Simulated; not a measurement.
# Tl2NGeSe4, r2SCAN: a self-consistent calculation at fixed positions

Program: an electronic-structure code (development build), plane waves with its own PAW datasets. The cell is a known structure type with other elements put in, then strained and with its atoms displaced. It was generated, and needn't be a real material.

## Input

Lengths are in Å, energies in eV and positions fractional. Keys for the starting density, mixing and convergence are left out.

```yaml
crystal:
  lattice:
    - [-3.731827, 3.767514, 3.174699]
    - [3.880526, -3.814224, 3.406139]
    - [3.662357, 3.744753, -3.230022]
  atoms:
    - { symbol: Tl, position: [0.475947, 0.996688, 0.478474] }
    - { symbol: Tl, position: [0.073818, 0.552447, 0.588936] }
    - { symbol: "N", position: [0.461531, 0.490695, 0.008041] }
    - { symbol: Ge, position: [0.040821, 0.059198, 0.008197] }
    - { symbol: Se, position: [0.007694, 0.968906, 0.400199] }
    - { symbol: Se, position: [0.061455, 0.383827, 0.994235] }
    - { symbol: Se, position: [0.584574, 0.531062, 0.635514] }
    - { symbol: Se, position: [0.392371, 0.983631, 0.978994] }
kpoints:
  mp_grid: { grid: [4, 4, 4], shift: [0.5, 0.5, 0.0] }
magnetization:
  spin_polarized: false
scf:
  occupations: { method: gaussian, width: 0.0115 }
  lower_state_search: "off"
hamiltonian:
  pseudopotentials: { kind: paw }
  xc: r2scan
basis:
  ecutwfc: 500
```

## Result

- Free energy: -49511.7894 eV per cell, -6188.9737 eV per atom (its zero depends on the PAW datasets)
- Energy extrapolated to zero smearing: -49511.7890 eV per cell
- Valence electrons: 109
- k-points at the start of the run: 32
- Spin: not polarised

Electrons near each atom are the smooth valence density's integral over a sphere (radii in Å: Tl 1.40, N 1.02, Ge 1.40, Se 1.40). The spheres may overlap, only waves up to 11 Å⁻¹ are summed, and the values aren't ionic charges.

| Atom | Electrons |
|---|---|
| Tl 1 | 11.29 |
| Tl 2 | 11.33 |
| N 3 | 4.25 |
| Ge 4 | 13.13 |
| Se 5 | 14.85 |
| Se 6 | 15.25 |
| Se 7 | 14.75 |
| Se 8 | 15.07 |

Long-wave Fourier components of the smooth valence density, as its integral over the cell times exp(-iG·r), in electrons:

| h k l | d, Å | Re | Im |
|---|---|---|---|
| 1 -1 0 | 5.368 | 4.71 | -0.83 |
| 0 0 1 | 5.273 | 4.66 | 7.77 |
| 0 1 0 | 5.071 | 10.8 | -3.47 |
| 0 1 -1 | 4.981 | 8.28 | 4.18 |
| 1 0 0 | 4.914 | 10.0 | -17.3 |
| 1 0 -1 | 4.846 | 10.3 | -4.20 |
| 1 -1 -1 | 3.768 | -4.30 | 15.3 |
| 1 -1 1 | 3.755 | -1.97 | 7.49 |
| 1 1 -1 | 3.288 | -14.9 | -12.3 |
| 1 -2 0 | 3.075 | -8.62 | -14.0 |
| 1 -2 1 | 3.051 | -10.8 | -20.1 |
| 0 1 1 | 3.023 | 3.89 | -32.8 |
| 1 0 1 | 2.986 | 4.54 | -23.8 |
| 2 -1 0 | 2.970 | 13.4 | 29.2 |

This state isn't known to be the ground state.
